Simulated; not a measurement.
# Ca4Si4Mg4, RPBE: a self-consistent calculation at fixed positions

Program: an electronic-structure code (development build), plane waves with its own PAW datasets. The cell is strained, with displaced atoms. It was generated, and needn't be a real material.

## Input

Lengths are in Å, energies in eV and positions fractional. Keys for the starting density, mixing and convergence are left out.

```yaml
crystal:
  lattice:
    - [7.333847, -0.036398, -0.027162]
    - [-0.021572, 4.39564, 0.038568]
    - [-0.030269, 0.072519, 8.479982]
  atoms:
    - { symbol: Ca, position: [0.020339, 0.217129, 0.696055] }
    - { symbol: Ca, position: [0.509801, 0.719683, 0.129024] }
    - { symbol: Ca, position: [0.537796, 0.260395, 0.802179] }
    - { symbol: Ca, position: [0.95777, 0.716857, 0.326244] }
    - { symbol: Si, position: [0.238386, 0.237621, 0.393238] }
    - { symbol: Si, position: [0.225067, 0.699894, 0.926224] }
    - { symbol: Si, position: [0.778811, 0.280964, 0.161289] }
    - { symbol: Si, position: [0.74781, 0.756572, 0.616052] }
    - { symbol: Mg, position: [0.126792, 0.30891, 0.085034] }
    - { symbol: Mg, position: [0.367514, 0.804301, 0.596732] }
    - { symbol: Mg, position: [0.655893, 0.15484, 0.402362] }
    - { symbol: Mg, position: [0.891553, 0.716726, 0.902806] }
kpoints:
  mp_grid: { grid: [3, 4, 2], shift: [0.5, 0.0, 0.0] }
magnetization:
  spin_polarized: false
scf:
  occupations: { method: fermi_dirac }
  lower_state_search: "off"
hamiltonian:
  pseudopotentials: { kind: paw }
  xc: rpbe
basis:
  ecutwfc: 420
```

## Result

- Free energy: -17547.7732 eV per cell, -1462.3144 eV per atom (its zero depends on the PAW datasets)
- Energy extrapolated to zero smearing: -17547.7284 eV per cell
- Valence electrons: 96
- k-points at the start of the run: 14
- Spin: not polarised

Electrons near each atom are the smooth valence density's integral over a sphere (radii in Å: Ca 1.40, Si 1.40, Mg 1.40). The spheres may overlap, only waves up to 11 Å⁻¹ are summed, and the values aren't ionic charges.

| Atom | Electrons |
|---|---|
| Ca 1 | 8.51 |
| Ca 2 | 8.53 |
| Ca 3 | 8.45 |
| Ca 4 | 8.57 |
| Si 5 | 3.11 |
| Si 6 | 3.42 |
| Si 7 | 3.42 |
| Si 8 | 3.32 |
| Mg 9 | 9.18 |
| Mg 10 | 8.91 |
| Mg 11 | 9.13 |
| Mg 12 | 9.09 |

Long-wave Fourier components of the smooth valence density, as the integral over the cell of the density times exp(-iG·r), in electrons:

| h k l | d, Å | Re | Im |
|---|---|---|---|
| 0 0 1 | 8.479 | 1.96 | 1.78 |
| 1 0 0 | 7.333 | 3.53 | 3.85 |
| 1 0 -1 | 5.566 | 2.91 | -1.04 |
| 1 0 1 | 5.527 | 8.80 | -3.29 |
| 0 1 0 | 4.395 | -0.14 | 1.20 |
| 0 0 2 | 4.239 | -2.26 | -1.23 |
| 0 1 1 | 3.930 | -9.49 | 4.13 |
| 0 1 -1 | 3.875 | -13.4 | -1.04 |
| 1 -1 0 | 3.786 | -5.16 | 3.13 |
| 1 1 0 | 3.754 | -6.56 | 1.26 |
| 1 0 -2 | 3.682 | 14.6 | -10.3 |
| 2 0 0 | 3.667 | 14.9 | -2.01 |
| 1 0 2 | 3.659 | -18.3 | 1.00 |
| 1 -1 -1 | 3.481 | 7.86 | 0.25 |

This state isn't known to be the ground state.
